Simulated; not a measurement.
# Si2Cu2Pr2, PBE +U: a self-consistent calculation at fixed positions

Program: an electronic-structure code (development build), plane waves with its own PAW datasets. The cell is strained, with displaced atoms. It was generated, and needn't be a real material.

## Input

Lengths are in Å, energies in eV and positions fractional. Keys for the starting density, mixing and convergence are left out.

```yaml
crystal:
  lattice:
    - [4.235075, -2.8e-05, -0.001283]
    - [-2.117561, 3.665506, -0.000683]
    - [-0.002403, -0.002866, 7.934828]
  atoms:
    - { symbol: Si, position: [0.332653, 0.668923, 0.746387], spin: 0.0 }
    - { symbol: Si, position: [0.627134, 0.319672, 0.246617], spin: 0.0 }
    - { symbol: Cu, position: [0.331854, 0.636998, 0.242264], spin: 1.0 }
    - { symbol: Cu, position: [0.65255, 0.318336, 0.750978], spin: 1.0 }
    - { symbol: Pr, position: [0.021654, 0.008196, 0.99085], spin: 2.0 }
    - { symbol: Pr, position: [0.999694, 0.993967, 0.500595], spin: 2.0 }
kpoints:
  mp_grid: { grid: [5, 5, 3], shift: [0.0, 0.0, 0.5] }
magnetization:
  spin_polarized: true
scf:
  occupations: { method: fermi_dirac }
hamiltonian:
  pseudopotentials: { kind: paw }
  xc: pbe
  hubbard:
    projectors: all-electron-ortho-atomic
    sites:
      - { species: Cu, l: d, u_eff: 6.78 }
      - { species: Pr, l: f, u_eff: 6.82 }
basis:
  ecutwfc: 420
```

## Result

- Free energy: -28391.4827 eV per cell, -4731.9138 eV per atom (its zero depends on the PAW datasets)
- Energy extrapolated to zero smearing: -28391.4481 eV per cell
- Valence electrons: 72
- k-points at the start of the run: 38
- Spin: collinear
- Total spin moment of the cell: about 4.1 μB

Electrons near each atom are the smooth valence density's integral over a sphere (radii in Å: Si 1.40, Cu 1.40, Pr 1.40). The spheres may overlap, only waves up to 11 Å⁻¹ are summed, and the values aren't ionic charges. The spin moments are the program's own, from other spheres that don't overlap.

| Atom | Electrons | Spin moment, μB |
|---|---|---|
| Si 1 | 3.45 | -0.02 |
| Si 2 | 3.44 | -0.02 |
| Cu 3 | 18.74 | 0.00 |
| Cu 4 | 18.75 | 0.00 |
| Pr 5 | 10.38 | 2.00 |
| Pr 6 | 10.38 | 2.00 |

Long-wave Fourier components of the smooth valence density, as the integral over the cell of the density times exp(-iG·r), in electrons:

| h k l | d, Å | Re | Im |
|---|---|---|---|
| 0 0 1 | 7.935 | 0.98 | 0.71 |
| 0 0 2 | 3.967 | -21.1 | -0.72 |
| 1 -1 0 | 3.667 | -0.70 | 0.22 |
| 1 0 0 | 3.667 | -4.86 | -2.09 |
| 0 1 0 | 3.666 | -4.32 | -2.55 |
| 1 0 -1 | 3.330 | 22.9 | -0.81 |
| 1 -1 -1 | 3.329 | -25.2 | 2.65 |
| 1 -1 1 | 3.329 | 24.6 | -2.15 |
| 0 1 -1 | 3.329 | -23.4 | -4.04 |
| 1 0 1 | 3.328 | -23.9 | -1.98 |
| 0 1 1 | 3.327 | 22.3 | 3.74 |
| 1 0 -2 | 2.694 | 26.2 | -0.93 |
| 0 1 -2 | 2.693 | 23.5 | 0.79 |
| 1 -1 -2 | 2.693 | 20.2 | -2.40 |

This state isn't known to be the ground state. An open f shell has many self-consistent states, and a run often ends in a higher one.
